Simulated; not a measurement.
# Mn4I8, a composed functional: a self-consistent calculation at fixed positions

Program: an electronic-structure code (development build), plane waves with its own PAW datasets. The cell is a crystal's, with a point defect. It was generated, and needn't be a real material.

## Input

Lengths are in Å, energies in eV and positions fractional. Keys for the starting density, mixing and convergence are left out.

```yaml
crystal:
  lattice:
    - [8.082185, -0.014947, 0.046597]
    - [-4.054037, 7.215825, 0.070163]
    - [0.038196, 0.088463, 6.281957]
  atoms:
    - { symbol: Mn, position: [0.000441, 0.99574, 0.999491] }
    - { symbol: Mn, position: [0.002631, 0.502388, 0.999153] }
    - { symbol: I, position: [0.503979, 0.00693, 0.003087] }
    - { symbol: Mn, position: [0.501466, 0.500128, 0.009785] }
    - { symbol: I, position: [0.163885, 0.329311, 0.253755] }
    - { symbol: I, position: [0.166692, 0.83072, 0.249501] }
    - { symbol: I, position: [0.671685, 0.338334, 0.254433] }
    - { symbol: I, position: [0.661432, 0.825688, 0.255546] }
    - { symbol: I, position: [0.331606, 0.164453, 0.754766] }
    - { symbol: I, position: [0.342975, 0.674716, 0.758071] }
    - { symbol: I, position: [0.839663, 0.174643, 0.751693] }
    - { symbol: Mn, position: [0.825806, 0.663161, 0.761514] }
kpoints:
  mp_grid: { grid: [3, 3, 3], shift: [0.5, 0.0, 0.5] }
magnetization:
  spin_polarized: false
scf:
  occupations: { method: fermi_dirac }
  lower_state_search: "off"
hamiltonian:
  pseudopotentials: { kind: paw }
  xc: { exchange: { rpbe: 0.62, slater: 0.38 }, correlation: pbe }
total_charge: 1
basis:
  ecutwfc: 420
```

## Result

- Free energy: -74961.6655 eV per cell, -6246.8055 eV per atom (its zero depends on the PAW datasets)
- Energy extrapolated to zero smearing: -74961.2786 eV per cell
- Valence electrons: 195
- k-points at the start of the run: 14
- Spin: not polarised

Electrons near each atom are the smooth valence density's integral over a sphere (radii in Å: Mn 1.40, I 1.40). The spheres may overlap, only waves up to 11 Å⁻¹ are summed, and the values aren't ionic charges.

| Atom | Electrons |
|---|---|
| Mn 1 | 14.04 |
| Mn 2 | 14.04 |
| I 3 | 15.15 |
| Mn 4 | 14.05 |
| I 5 | 15.02 |
| I 6 | 15.02 |
| I 7 | 15.02 |
| I 8 | 15.01 |
| I 9 | 15.02 |
| I 10 | 15.02 |
| I 11 | 15.01 |
| Mn 12 | 13.78 |

Long-wave Fourier components of the smooth valence density, as its integral over the cell times exp(-iG·r), in electrons:

| h k l | d, Å | Re | Im |
|---|---|---|---|
| 0 1 0 | 7.206 | 0.84 | -0.79 |
| 1 -1 0 | 7.061 | -1.53 | 0.52 |
| 1 0 0 | 7.037 | -2.34 | -0.44 |
| 0 0 1 | 6.280 | 56.6 | -2.27 |
| 0 1 1 | 4.799 | 1.38 | 2.90 |
| 1 0 1 | 4.742 | 0.07 | -0.21 |
| 1 -1 -1 | 4.699 | 0.30 | -0.84 |
| 1 -1 1 | 4.686 | -1.35 | -2.42 |
| 0 1 -1 | 4.672 | -0.89 | -0.42 |
| 1 0 -1 | 4.632 | -0.65 | -0.08 |
| 1 -2 0 | 4.137 | 0.13 | -1.27 |
| 1 1 0 | 4.123 | 0.08 | -4.41 |
| 2 -1 0 | 4.041 | -0.11 | -0.07 |
| 0 2 0 | 3.603 | -2.77 | -0.45 |

This state isn't known to be the ground state.
